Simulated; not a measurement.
# K2BiSbO6, r2SCAN: a self-consistent calculation at fixed positions

Program: an electronic-structure code (development build), plane waves with its own PAW datasets. The cell is a known structure type with other elements put in, at an estimated volume. It was generated, and needn't be a real material.

## Input

Lengths are in Å, energies in eV and positions fractional. Keys for the starting density, mixing and convergence are left out.

```yaml
crystal:
  lattice:
    - [-4.346909, 4.346929, 0.0]
    - [4.346909, 0.0, 4.346929]
    - [4.346909, 4.346929, 0.0]
  atoms:
    - { symbol: K, position: [0.25, 0.5, 0.25] }
    - { symbol: K, position: [0.75, 0.5, 0.75] }
    - { symbol: Bi, position: [0.0, 0.0, 0.0] }
    - { symbol: Sb, position: [0.5, 0.0, 0.5] }
    - { symbol: O, position: [0.73129, 0.0, 0.26871] }
    - { symbol: O, position: [0.26871, 0.0, 0.26871] }
    - { symbol: O, position: [0.26871, 0.0, 0.73129] }
    - { symbol: O, position: [0.73129, 0.0, 0.73129] }
    - { symbol: O, position: [0.26871, 0.53742, 0.73129] }
    - { symbol: O, position: [0.73129, 0.46258, 0.26871] }
kpoints:
  mp_grid: { grid: [4, 4, 4], shift: [0.0, 0.0, 0.0] }
magnetization:
  spin_polarized: false
scf:
  occupations: { method: fermi_dirac }
  lower_state_search: "off"
hamiltonian:
  pseudopotentials: { kind: paw }
  xc: r2scan
basis:
  ecutwfc: 500
```

## Result

- Free energy: -25404.0722 eV per cell, -2540.4072 eV per atom (its zero depends on the PAW datasets)
- Energy extrapolated to zero smearing: -25403.9564 eV per cell
- Valence electrons: 84
- k-points at the start of the run: 8
- Spin: not polarised

Electrons near each atom are the smooth valence density's integral over a sphere (radii in Å: K 1.40, Bi 1.40, Sb 1.40, O 0.95). The spheres may overlap, only waves up to 11 Å⁻¹ are summed, and the values aren't ionic charges.

| Atom | Electrons |
|---|---|
| K 1 | 7.82 |
| K 2 | 7.82 |
| Bi 3 | 12.46 |
| Sb 4 | 13.64 |
| O 5 | 5.62 |
| O 6 | 5.62 |
| O 7 | 5.62 |
| O 8 | 5.62 |
| O 9 | 5.62 |
| O 10 | 5.62 |

Long-wave Fourier components of the smooth valence density, as its integral over the cell times exp(-iG·r), in electrons:

| h k l | d, Å | Re | Im |
|---|---|---|---|
| 0 0 1 | 5.019 | -4.34 | 0.00 |
| 0 1 1 | 5.019 | -4.34 | 0.00 |
| 1 0 0 | 5.019 | -4.34 | 0.00 |
| 1 -1 0 | 5.019 | -4.34 | 0.00 |
| 0 1 0 | 4.347 | 19.1 | 0.00 |
| 1 0 1 | 4.347 | 19.1 | 0.00 |
| 1 -1 -1 | 4.347 | 19.1 | 0.00 |
| 1 1 1 | 3.074 | 18.3 | 0.00 |
| 1 -1 1 | 3.074 | 18.3 | 0.00 |
| 0 1 2 | 3.074 | 18.3 | 0.00 |
| 1 0 -1 | 3.074 | 18.3 | 0.00 |
| 1 -2 -1 | 3.074 | 18.3 | 0.00 |
| 2 -1 0 | 3.074 | 18.3 | 0.00 |
| 0 1 -1 | 2.621 | -0.11 | 0.00 |

This state isn't known to be the ground state.
